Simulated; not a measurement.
# LuS2Rb, a composed functional: a self-consistent calculation at fixed positions

Program: an electronic-structure code (development build), plane waves with its own PAW datasets. The cell is disordered. It was generated, and needn't be a real material.

## Input

Lengths are in Å, energies in eV and positions fractional. Keys for the starting density, mixing and convergence are left out.

```yaml
crystal:
  lattice:
    - [4.9418, 0.164655, 0.009718]
    - [-0.97144, 5.17141, -0.821881]
    - [-0.318927, -0.566299, 4.701116]
  atoms:
    - { symbol: Lu, position: [0.176977, 0.417917, 0.68171] }
    - { symbol: S, position: [0.627175, 0.238816, 0.426488] }
    - { symbol: S, position: [0.230518, 0.896614, 0.314402] }
    - { symbol: Rb, position: [0.757173, 0.905652, 0.853021] }
kpoints:
  mp_grid: { grid: [4, 4, 4], shift: [0.0, 0.0, 0.0] }
magnetization:
  spin_polarized: false
scf:
  occupations: { method: gaussian, width: 0.0193 }
  lower_state_search: "off"
hamiltonian:
  pseudopotentials: { kind: paw }
  xc: { exchange: { pbe: 0.81, rpbe: 0.19 }, correlation: lda }
basis:
  ecutwfc: 420
```

## Result

- Free energy: -19969.7253 eV per cell, -4992.4313 eV per atom (its zero depends on the PAW datasets)
- Energy extrapolated to zero smearing: -19969.7249 eV per cell
- Valence electrons: 46
- k-points at the start of the run: 36
- Spin: not polarised

Electrons near each atom are the smooth valence density's integral over a sphere (radii in Å: Lu 1.40, S 1.32, Rb 1.40). The spheres may overlap, only waves up to 11 Å⁻¹ are summed, and the values aren't ionic charges.

| Atom | Electrons |
|---|---|
| Lu 1 | 22.67 |
| S 2 | 5.37 |
| S 3 | 5.28 |
| Rb 4 | 7.54 |

Long-wave Fourier components of the smooth valence density, as its integral over the cell times exp(-iG·r), in electrons:

| h k l | d, Å | Re | Im |
|---|---|---|---|
| 0 1 0 | 5.069 | -9.03 | -8.57 |
| 1 0 0 | 4.857 | 7.02 | -13.5 |
| 0 0 1 | 4.558 | -10.6 | 17.5 |
| 0 1 -1 | 3.964 | 1.68 | 23.1 |
| 1 -1 0 | 3.859 | -0.47 | 17.9 |
| 1 0 -1 | 3.528 | -10.5 | 0.81 |
| 1 1 0 | 3.236 | -12.8 | 14.0 |
| 1 0 1 | 3.151 | 7.58 | 16.2 |
| 1 -1 1 | 3.130 | -18.2 | 2.73 |
| 1 1 -1 | 3.015 | 14.7 | 14.4 |
| 0 1 1 | 3.009 | 13.6 | -6.05 |
| 1 -1 -1 | 2.789 | 22.8 | -7.37 |
| 0 2 0 | 2.534 | 7.81 | 17.9 |
| 0 2 -1 | 2.524 | 11.9 | -12.7 |

This state isn't known to be the ground state.
